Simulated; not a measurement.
# Pb2Pd2O4, PBEsol: a self-consistent calculation at fixed positions

Program: an electronic-structure code (development build), plane waves with its own PAW datasets. The cell is strained, with displaced atoms. It was generated, and needn't be a real material.

## Input

Lengths are in Å, energies in eV and positions fractional. Keys for the starting density, mixing and convergence are left out.

```yaml
crystal:
  lattice:
    - [0.019379, 0.02036, 4.872759]
    - [4.763373, -2.676145, 2.444115]
    - [4.886258, 2.922497, -2.404775]
  atoms:
    - { symbol: Pb, position: [0.001108, 0.740441, 0.237647] }
    - { symbol: Pb, position: [0.951061, 0.249467, 0.761114] }
    - { symbol: Pd, position: [0.491883, 0.03077, 0.49661], spin: 1, spin_axis: [0.71584, -0.32514, 0.61795] }
    - { symbol: Pd, position: [0.499352, 0.513284, 0.972817], spin: 1, spin_axis: [0.9464, -0.17745, 0.26988] }
    - { symbol: O, position: [0.047263, 0.331671, 0.389373] }
    - { symbol: O, position: [0.507538, 0.178299, 0.144824] }
    - { symbol: O, position: [0.998548, 0.6633, 0.673271] }
    - { symbol: O, position: [0.498557, 0.8332, 0.862788] }
kpoints:
  mp_grid: { grid: [5, 4, 4], shift: [0.0, 0.5, 0.0] }
magnetization:
  noncollinear: true
  spin_orbit: false
scf:
  occupations: { method: gaussian, width: 0.0102 }
hamiltonian:
  pseudopotentials: { kind: paw }
  xc: pbesol
basis:
  ecutwfc: 420
```

## Result

- Free energy: -39561.3845 eV per cell, -4945.1731 eV per atom (its zero depends on the PAW datasets)
- Energy extrapolated to zero smearing: -39561.3845 eV per cell
- Valence electrons: 88
- k-points at the start of the run: 40
- Spin: spinor wavefunctions, with every site's spin moment under 0.01 μB

Electrons near each atom are the smooth valence density's integral over a sphere (radii in Å: Pb 1.40, Pd 1.40, O 0.95). The spheres may overlap, only waves up to 11 Å⁻¹ are summed, and the values aren't ionic charges.

| Atom | Electrons |
|---|---|
| Pb 1 | 11.92 |
| Pb 2 | 11.83 |
| Pd 3 | 17.49 |
| Pd 4 | 17.67 |
| O 5 | 5.63 |
| O 6 | 5.55 |
| O 7 | 5.54 |
| O 8 | 5.63 |

Long-wave Fourier components of the smooth valence density, as the integral over the cell of the density times exp(-iG·r), in electrons:

| h k l | d, Å | Re | Im |
|---|---|---|---|
| 0 0 1 | 4.962 | 1.52 | 3.42 |
| 0 1 1 | 4.820 | -16.6 | 2.89 |
| 0 1 0 | 4.747 | -1.19 | -1.93 |
| 1 1 0 | 4.362 | -8.48 | 2.54 |
| 1 0 -1 | 4.335 | -7.32 | 3.16 |
| 1 0 0 | 3.695 | -9.22 | 0.71 |
| 1 1 -1 | 3.665 | 8.90 | -7.50 |
| 1 1 1 | 2.990 | 39.3 | 2.61 |
| 1 0 -2 | 2.957 | -37.5 | 0.92 |
| 1 2 0 | 2.880 | -33.4 | 2.39 |
| 1 -1 -1 | 2.878 | 34.6 | 3.06 |
| 0 1 2 | 2.852 | 2.11 | -6.73 |
| 0 1 -1 | 2.807 | -18.8 | 6.43 |
| 0 2 1 | 2.730 | -1.19 | 3.21 |

This state isn't known to be the ground state.
